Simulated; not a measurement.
# Ce2Ho2O2, a composed functional: a self-consistent calculation at fixed positions

Program: an electronic-structure code (development build), plane waves with its own PAW datasets. The cell is a known structure type with other elements put in, at an estimated volume. It was generated, and needn't be a real material.

## Input

Lengths are in Å, energies in eV and positions fractional. Keys for the starting density, mixing and convergence are left out.

```yaml
crystal:
  lattice:
    - [0.0, 3.446646, 0.0]
    - [6.12515, -1.723323, 0.0]
    - [1.699355, 0.0, -5.736929]
  atoms:
    - { symbol: Ce, position: [0.362, 0.724, 0.851] }
    - { symbol: Ce, position: [0.638, 0.276, 0.149] }
    - { symbol: Ho, position: [0.128, 0.256, 0.654] }
    - { symbol: Ho, position: [0.872, 0.744, 0.346] }
    - { symbol: O, position: [0.748, 0.496, 0.76] }
    - { symbol: O, position: [0.252, 0.504, 0.24] }
kpoints:
  mp_grid: { grid: [5, 3, 3], shift: [0.0, 0.0, 0.5] }
magnetization:
  spin_polarized: false
scf:
  occupations: { method: fermi_dirac, width: 0.0864 }
  lower_state_search: "off"
hamiltonian:
  pseudopotentials: { kind: paw }
  xc: { exchange: { b88: 0.4, rpw86: 0.6 }, correlation: pbesol }
basis:
  ecutwfc: 420
```

## Result

- Free energy: -37178.1571 eV per cell, -6196.3595 eV per atom (its zero depends on the PAW datasets)
- Energy extrapolated to zero smearing: -37177.6111 eV per cell
- Valence electrons: 78
- k-points at the start of the run: 23
- Spin: not polarised

Electrons near each atom are the smooth valence density's integral over a sphere (radii in Å: Ce 1.40, Ho 1.40, O 0.95). The spheres may overlap, only waves up to 11 Å⁻¹ are summed, and the values aren't ionic charges.

| Atom | Electrons |
|---|---|
| Ce 1 | 9.56 |
| Ce 2 | 9.56 |
| Ho 3 | 19.07 |
| Ho 4 | 19.07 |
| O 5 | 5.72 |
| O 6 | 5.72 |

Long-wave Fourier components of the smooth valence density, as its integral over the cell times exp(-iG·r), in electrons:

| h k l | d, Å | Re | Im |
|---|---|---|---|
| 0 1 0 | 5.873 | -15.4 | 0.00 |
| 0 0 1 | 5.737 | -9.26 | 0.00 |
| 0 1 1 | 4.850 | 14.4 | 0.00 |
| 0 1 -1 | 3.622 | -16.9 | 0.00 |
| 1 0 0 | 3.307 | 13.1 | 0.00 |
| 1 -1 0 | 3.307 | 13.1 | 0.00 |
| 0 2 1 | 2.980 | 11.0 | 0.00 |
| 1 0 1 | 2.970 | -1.36 | 0.00 |
| 1 -1 -1 | 2.970 | -1.36 | 0.00 |
| 0 2 0 | 2.937 | -26.2 | 0.00 |
| 0 1 2 | 2.926 | -23.5 | 0.00 |
| 0 0 2 | 2.869 | -20.3 | 0.00 |
| 1 0 -1 | 2.771 | -24.8 | 0.00 |
| 1 -1 1 | 2.771 | -24.8 | 0.00 |

This state isn't known to be the ground state.
